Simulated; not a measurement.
# S2KTi, r2SCAN: a self-consistent calculation at fixed positions

Program: an electronic-structure code (development build), plane waves with its own PAW datasets. The cell is a known structure type with other elements put in, at an estimated volume. It was generated, and needn't be a real material.

## Input

Lengths are in Å, energies in eV and positions fractional. Keys for the starting density, mixing and convergence are left out.

```yaml
crystal:
  lattice:
    - [3.67729323, 0.0, 0.0]
    - [-1.83864712, 3.18463004, 0.0]
    - [0.0, -2.123083, 7.16892293]
  atoms:
    - { symbol: S, position: [0.276, 0.552, 0.828] }
    - { symbol: S, position: [0.724, 0.448, 0.172] }
    - { symbol: K, position: [0.5, 0.0, 0.5] }
    - { symbol: Ti, position: [0.0, 0.0, 0.0] }
kpoints:
  mp_grid: { grid: [6, 6, 3], shift: [0.0, 0.0, 0.5] }
magnetization:
  spin_polarized: false
scf:
  occupations: { method: fermi_dirac, width: 0.0132 }
  lower_state_search: "off"
hamiltonian:
  pseudopotentials: { kind: paw }
  xc: r2scan
basis:
  ecutwfc: 500
```

## Result

- Free energy: -5864.5503 eV per cell, -1466.1376 eV per atom (its zero depends on the PAW datasets)
- Energy extrapolated to zero smearing: -5864.5495 eV per cell
- Valence electrons: 33
- k-points at the start of the run: 34
- Spin: not polarised

Electrons near each atom are the smooth valence density's integral over a sphere (radii in Å: S 1.32, K 1.40, Ti 1.40). The spheres may overlap, only waves up to 11 Å⁻¹ are summed, and the values aren't ionic charges.

| Atom | Electrons |
|---|---|
| S 1 | 5.50 |
| S 2 | 5.50 |
| K 3 | 7.87 |
| Ti 4 | 10.97 |

Long-wave Fourier components of the smooth valence density, as its integral over the cell times exp(-iG·r), in electrons:

| h k l | d, Å | Re | Im |
|---|---|---|---|
| 0 0 1 | 7.169 | 7.87 | 0.00 |
| 0 0 2 | 3.584 | 9.95 | 0.00 |
| 1 0 0 | 3.150 | 1.29 | 0.00 |
| 1 -1 0 | 3.150 | 1.29 | 0.00 |
| 0 1 -1 | 3.150 | 1.29 | 0.00 |
| 1 0 -1 | 3.054 | 7.21 | 0.00 |
| 1 -1 1 | 3.054 | 7.21 | 0.00 |
| 0 1 0 | 3.054 | 7.21 | 0.00 |
| 1 0 1 | 2.740 | 14.9 | 0.00 |
| 1 -1 -1 | 2.740 | 14.9 | 0.00 |
| 0 1 -2 | 2.740 | 14.9 | 0.00 |
| 1 0 -2 | 2.559 | -0.74 | 0.00 |
| 1 -1 2 | 2.559 | -0.74 | 0.00 |
| 0 1 1 | 2.559 | -0.75 | 0.00 |

This state isn't known to be the ground state.
